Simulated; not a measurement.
# Ge4Ca2Be4, a composed functional: a self-consistent calculation at fixed positions

Program: an electronic-structure code (development build), plane waves with its own PAW datasets. The cell is strained, with displaced atoms. It was generated, and needn't be a real material.

## Input

Lengths are in Å, energies in eV and positions fractional. Keys for the starting density, mixing and convergence are left out.

```yaml
crystal:
  lattice:
    - [3.874913, -7.6e-05, -0.001708]
    - [-7.6e-05, 3.874788, 0.001853]
    - [-0.004214, 0.004572, 9.58892]
  atoms:
    - { symbol: Ge, position: [0.291882, 0.248544, 0.371665] }
    - { symbol: Ge, position: [0.736107, 0.766295, 0.641289] }
    - { symbol: Ca, position: [0.254713, 0.260918, 0.75726] }
    - { symbol: Ca, position: [0.755398, 0.791194, 0.245996] }
    - { symbol: Be, position: [0.23473, 0.195839, 0.111789] }
    - { symbol: Be, position: [0.761832, 0.73446, 0.904772] }
    - { symbol: Ge, position: [0.709202, 0.272396, 0.007987] }
    - { symbol: Ge, position: [0.259663, 0.754144, 0.003676] }
    - { symbol: Be, position: [0.745011, 0.230408, 0.496958] }
    - { symbol: Be, position: [0.241424, 0.762164, 0.491182] }
kpoints:
  mp_grid: { grid: [5, 5, 2], shift: [0.0, 0.0, 0.5] }
magnetization:
  spin_polarized: false
scf:
  occupations: { method: cold, width: 0.1016 }
  lower_state_search: "off"
hamiltonian:
  pseudopotentials: { kind: paw }
  xc: { exchange: r2scan, correlation: pbe }
basis:
  ecutwfc: 500
```

## Result

- Free energy: -21227.3401 eV per cell, -2122.7340 eV per atom (its zero depends on the PAW datasets)
- Energy extrapolated to zero smearing: -21227.3406 eV per cell
- Valence electrons: 84
- k-points at the start of the run: 25
- Spin: not polarised

Electrons near each atom are the smooth valence density's integral over a sphere (radii in Å: Ge 1.40, Ca 1.40, Be 1.31). The spheres may overlap, only waves up to 11 Å⁻¹ are summed, and the values aren't ionic charges.

| Atom | Electrons |
|---|---|
| Ge 1 | 13.42 |
| Ge 2 | 13.24 |
| Ca 3 | 8.56 |
| Ca 4 | 8.60 |
| Be 5 | 2.59 |
| Be 6 | 2.55 |
| Ge 7 | 13.57 |
| Ge 8 | 13.58 |
| Be 9 | 2.08 |
| Be 10 | 2.03 |

Long-wave Fourier components of the smooth valence density, as its integral over the cell times exp(-iG·r), in electrons:

| h k l | d, Å | Re | Im |
|---|---|---|---|
| 0 0 1 | 9.589 | 8.93 | -0.55 |
| 0 0 2 | 4.795 | 8.64 | -1.09 |
| 1 0 0 | 3.875 | -7.10 | 0.00 |
| 0 1 0 | 3.875 | 1.73 | -0.12 |
| 1 0 -1 | 3.594 | 3.09 | -0.99 |
| 0 1 1 | 3.594 | -6.70 | -0.78 |
| 1 0 1 | 3.592 | -4.53 | 1.03 |
| 0 1 -1 | 3.591 | 2.77 | 2.32 |
| 0 0 3 | 3.196 | 33.4 | -4.26 |
| 0 1 2 | 3.015 | 16.1 | -2.33 |
| 1 0 -2 | 3.015 | -21.8 | -0.32 |
| 1 0 2 | 3.012 | 16.3 | -3.27 |
| 0 1 -2 | 3.012 | -20.6 | 0.04 |
| 1 -1 0 | 2.740 | 10.3 | -2.96 |

This state isn't known to be the ground state.
